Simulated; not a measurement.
# Ga10Y5, a composed functional: a self-consistent calculation at fixed positions

Program: an electronic-structure code (development build), plane waves with its own PAW datasets. The cell is a slab in vacuum. It was generated, and needn't be a real material.

## Input

Lengths are in Å, energies in eV and positions fractional. Keys for the starting density, mixing and convergence are left out.

```yaml
crystal:
  lattice:
    - [4.407713, 0.0, 0.0]
    - [-2.217063, -3.598193, 0.0]
    - [0.0, 0.0, 36.01414785]
  atoms:
    - { symbol: Ga, position: [0.661418, 0.29858, 0.23989996] }
    - { symbol: Ga, position: [0.696284, 0.34553, 0.35660463] }
    - { symbol: Ga, position: [0.729932, 0.324552, 0.47091945] }
    - { symbol: Ga, position: [0.697608, 0.363791, 0.58990037] }
    - { symbol: Ga, position: [0.764242, 0.372602, 0.70785099] }
    - { symbol: Ga, position: [0.34188, 0.691699, 0.23601836] }
    - { symbol: Ga, position: [0.359506, 0.673616, 0.35838126] }
    - { symbol: Ga, position: [0.32805, 0.661394, 0.46899196] }
    - { symbol: Ga, position: [0.461185, 0.817095, 0.58629653] }
    - { symbol: Ga, position: [0.417947, 0.699488, 0.70579038] }
    - { symbol: "Y", position: [0.017875, 0.025383, 0.29735112] }
    - { symbol: "Y", position: [0.017588, 0.975576, 0.41323047] }
    - { symbol: "Y", position: [0.080897, 0.055912, 0.52819578] }
    - { symbol: "Y", position: [0.10627, 0.03257, 0.65010166] }
    - { symbol: "Y", position: [0.103762, 0.114992, 0.76398164] }
kpoints:
  mp_grid: { grid: [5, 5, 1], shift: [0.5, 0.5, 0.0] }
magnetization:
  spin_polarized: false
scf:
  occupations: { method: fermi_dirac }
  lower_state_search: "off"
hamiltonian:
  pseudopotentials: { kind: paw }
  xc: { exchange: { pbe: 0.48, rpbe: 0.52 }, correlation: pbe }
efield:
  axis: 3
  dipole_correction: true
basis:
  ecutwfc: 420
```

## Result

- Free energy: -57124.4712 eV per cell, -3808.2981 eV per atom (its zero depends on the PAW datasets)
- Energy extrapolated to zero smearing: -57124.3084 eV per cell
- Valence electrons: 185
- k-points at the start of the run: 13
- Spin: not polarised

Electrons near each atom are the smooth valence density's integral over a sphere (radii in Å: Ga 1.40, Y 1.40). The spheres may overlap, only waves up to 11 Å⁻¹ are summed, and the values aren't ionic charges.

| Atom | Electrons |
|---|---|
| Ga 1 | 12.18 |
| Ga 2 | 12.24 |
| Ga 3 | 12.27 |
| Ga 4 | 12.49 |
| Ga 5 | 12.24 |
| Ga 6 | 12.15 |
| Ga 7 | 12.23 |
| Ga 8 | 12.27 |
| Ga 9 | 12.44 |
| Ga 10 | 12.24 |
| Y 11 | 8.74 |
| Y 12 | 8.84 |
| Y 13 | 8.77 |
| Y 14 | 8.79 |
| Y 15 | 8.72 |

Long-wave Fourier components of the smooth valence density, as its integral over the cell times exp(-iG·r), in electrons:

| h k l | d, Å | Re | Im |
|---|---|---|---|
| 0 0 1 | 36.014 | -97.5 | -6.80 |
| 0 0 2 | 18.007 | -25.3 | -2.13 |
| 0 0 3 | 12.005 | 23.3 | 2.31 |
| 0 0 4 | 9.004 | 22.7 | 10.9 |
| 0 0 5 | 7.203 | -3.63 | -2.68 |
| 0 0 6 | 6.002 | -21.4 | -17.5 |
| 0 0 7 | 5.145 | -2.83 | -5.27 |
| 0 0 8 | 4.502 | 15.9 | 57.6 |
| 0 0 9 | 4.002 | 5.61 | -62.4 |
| 1 -1 0 | 3.765 | -26.1 | 2.67 |
| 1 0 0 | 3.753 | -19.2 | 2.79 |
| 1 -1 1 | 3.744 | 15.1 | 10.0 |
| 1 -1 -1 | 3.744 | 13.8 | -9.97 |
| 1 0 1 | 3.732 | 8.57 | 2.16 |

This state isn't known to be the ground state.
